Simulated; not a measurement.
# F6CaHg, r2SCAN: a self-consistent calculation at fixed positions

Program: an electronic-structure code (development build), plane waves with its own PAW datasets. The cell is a known structure type with other elements put in, then strained and with its atoms displaced. It was generated, and needn't be a real material.

## Input

Lengths are in Å, energies in eV and positions fractional. Keys for the starting density, mixing and convergence are left out.

```yaml
crystal:
  lattice:
    - [-0.02774, 4.16564, 4.157391]
    - [4.33568, 0.014474, 4.115176]
    - [4.368545, 4.156291, -0.01839]
  atoms:
    - { symbol: F, position: [0.807255, 0.255531, 0.212664] }
    - { symbol: F, position: [0.290264, 0.745536, 0.197585] }
    - { symbol: F, position: [0.281519, 0.715492, 0.754763] }
    - { symbol: F, position: [0.728615, 0.271468, 0.764083] }
    - { symbol: F, position: [0.226295, 0.277302, 0.761662] }
    - { symbol: F, position: [0.780676, 0.77698, 0.194487] }
    - { symbol: Ca, position: [0.49491, 0.495839, 0.477689] }
    - { symbol: Hg, position: [0.009966, 0.00969, 0.007808] }
kpoints:
  mp_grid: { grid: [4, 4, 4], shift: [0.5, 0.5, 0.5] }
magnetization:
  spin_polarized: false
scf:
  occupations: { method: fermi_dirac }
  lower_state_search: "off"
hamiltonian:
  pseudopotentials: { kind: paw }
  xc: r2scan
basis:
  ecutwfc: 500
```

## Result

- Free energy: -20506.2634 eV per cell, -2563.2829 eV per atom (its zero depends on the PAW datasets)
- Energy extrapolated to zero smearing: -20506.1674 eV per cell
- Valence electrons: 72
- k-points at the start of the run: 32
- Spin: not polarised

Electrons near each atom are the smooth valence density's integral over a sphere (radii in Å: F 0.96, Ca 1.40, Hg 1.40). The spheres may overlap, only waves up to 11 Å⁻¹ are summed, and the values aren't ionic charges.

| Atom | Electrons |
|---|---|
| F 1 | 6.73 |
| F 2 | 6.76 |
| F 3 | 6.63 |
| F 4 | 6.65 |
| F 5 | 6.72 |
| F 6 | 6.70 |
| Ca 7 | 8.82 |
| Hg 8 | 18.85 |

Long-wave Fourier components of the smooth valence density, as its integral over the cell times exp(-iG·r), in electrons:

| h k l | d, Å | Re | Im |
|---|---|---|---|
| 1 0 0 | 4.901 | 9.22 | -1.46 |
| 0 0 1 | 4.886 | 15.7 | -0.86 |
| 1 1 1 | 4.859 | 8.18 | -4.02 |
| 0 1 0 | 4.836 | 5.76 | -1.25 |
| 0 1 1 | 4.366 | 34.1 | -2.55 |
| 1 0 1 | 4.154 | 33.8 | -2.01 |
| 1 1 0 | 4.145 | 34.1 | -2.77 |
| 1 0 -1 | 3.028 | 7.88 | 3.05 |
| 1 1 2 | 3.011 | 6.45 | -1.47 |
| 1 -1 0 | 3.007 | 7.72 | 5.67 |
| 1 2 1 | 2.985 | 6.75 | 0.34 |
| 2 1 1 | 2.942 | 5.69 | -3.96 |
| 0 1 -1 | 2.926 | 7.36 | 4.18 |
| 1 -1 -1 | 2.618 | 4.23 | 2.15 |

This state isn't known to be the ground state.
